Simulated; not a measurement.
# Nb2Br8, LDA: a self-consistent calculation at fixed positions

Program: an electronic-structure code (development build), plane waves with its own PAW datasets. The cell is strained, with displaced atoms. It was generated, and needn't be a real material.

## Input

Lengths are in Å, energies in eV and positions fractional. Keys for the starting density, mixing and convergence are left out.

```yaml
crystal:
  lattice:
    - [0.131691, 7.028188, 0.092931]
    - [4.081364, -3.377926, 4.415012]
    - [4.613654, 3.535833, -4.447922]
  atoms:
    - { symbol: Nb, position: [0.205089, 0.985499, 0.013199] }
    - { symbol: Nb, position: [0.784426, 0.999592, 0.991108] }
    - { symbol: Br, position: [0.224233, 0.25909, 0.803987] }
    - { symbol: Br, position: [0.789198, 0.741542, 0.170717] }
    - { symbol: Br, position: [0.297038, 0.752615, 0.683526] }
    - { symbol: Br, position: [0.24043, 0.247324, 0.300358] }
    - { symbol: Br, position: [0.712832, 0.25769, 0.294678] }
    - { symbol: Br, position: [0.761239, 0.749653, 0.685571] }
    - { symbol: Br, position: [0.708274, 0.23171, 0.818348] }
    - { symbol: Br, position: [0.293806, 0.778361, 0.163949] }
kpoints:
  mp_grid: { grid: [3, 3, 3], shift: [0.5, 0.0, 0.5] }
magnetization:
  spin_polarized: false
scf:
  occupations: { method: fermi_dirac, width: 0.0246 }
  lower_state_search: "off"
hamiltonian:
  pseudopotentials: { kind: paw }
  xc: lda
basis:
  ecutwfc: 420
```

## Result

- Free energy: -30444.4043 eV per cell, -3044.4404 eV per atom (its zero depends on the PAW datasets)
- Energy extrapolated to zero smearing: -30444.4043 eV per cell
- Valence electrons: 82
- k-points at the start of the run: 14
- Spin: not polarised

Electrons near each atom are the smooth valence density's integral over a sphere (radii in Å: Nb 1.40, Br 1.40). The spheres may overlap, only waves up to 11 Å⁻¹ are summed, and the values aren't ionic charges.

| Atom | Electrons |
|---|---|
| Nb 1 | 11.45 |
| Nb 2 | 11.34 |
| Br 3 | 6.10 |
| Br 4 | 6.24 |
| Br 5 | 6.06 |
| Br 6 | 6.10 |
| Br 7 | 6.07 |
| Br 8 | 6.07 |
| Br 9 | 6.08 |
| Br 10 | 6.17 |

Long-wave Fourier components of the smooth valence density, as its integral over the cell times exp(-iG·r), in electrons:

| h k l | d, Å | Re | Im |
|---|---|---|---|
| 0 0 1 | 6.391 | 23.7 | 0.02 |
| 0 1 0 | 6.084 | 22.4 | 0.90 |
| 1 0 0 | 5.599 | 2.37 | 0.17 |
| 1 0 1 | 5.564 | 4.03 | -0.07 |
| 1 -1 1 | 5.454 | -1.71 | -0.39 |
| 1 -1 0 | 5.361 | 4.10 | -0.89 |
| 0 1 -1 | 4.476 | 19.8 | 1.25 |
| 0 1 1 | 4.340 | 17.5 | 0.61 |
| 1 0 -1 | 3.525 | 5.15 | 0.88 |
| 2 -1 1 | 3.511 | -14.0 | 0.00 |
| 1 -1 2 | 3.505 | 0.67 | 0.38 |
| 1 0 2 | 3.499 | 2.68 | 0.05 |
| 1 1 0 | 3.470 | 3.84 | -0.04 |
| 1 -1 -1 | 3.431 | 5.84 | -0.50 |

This state isn't known to be the ground state.
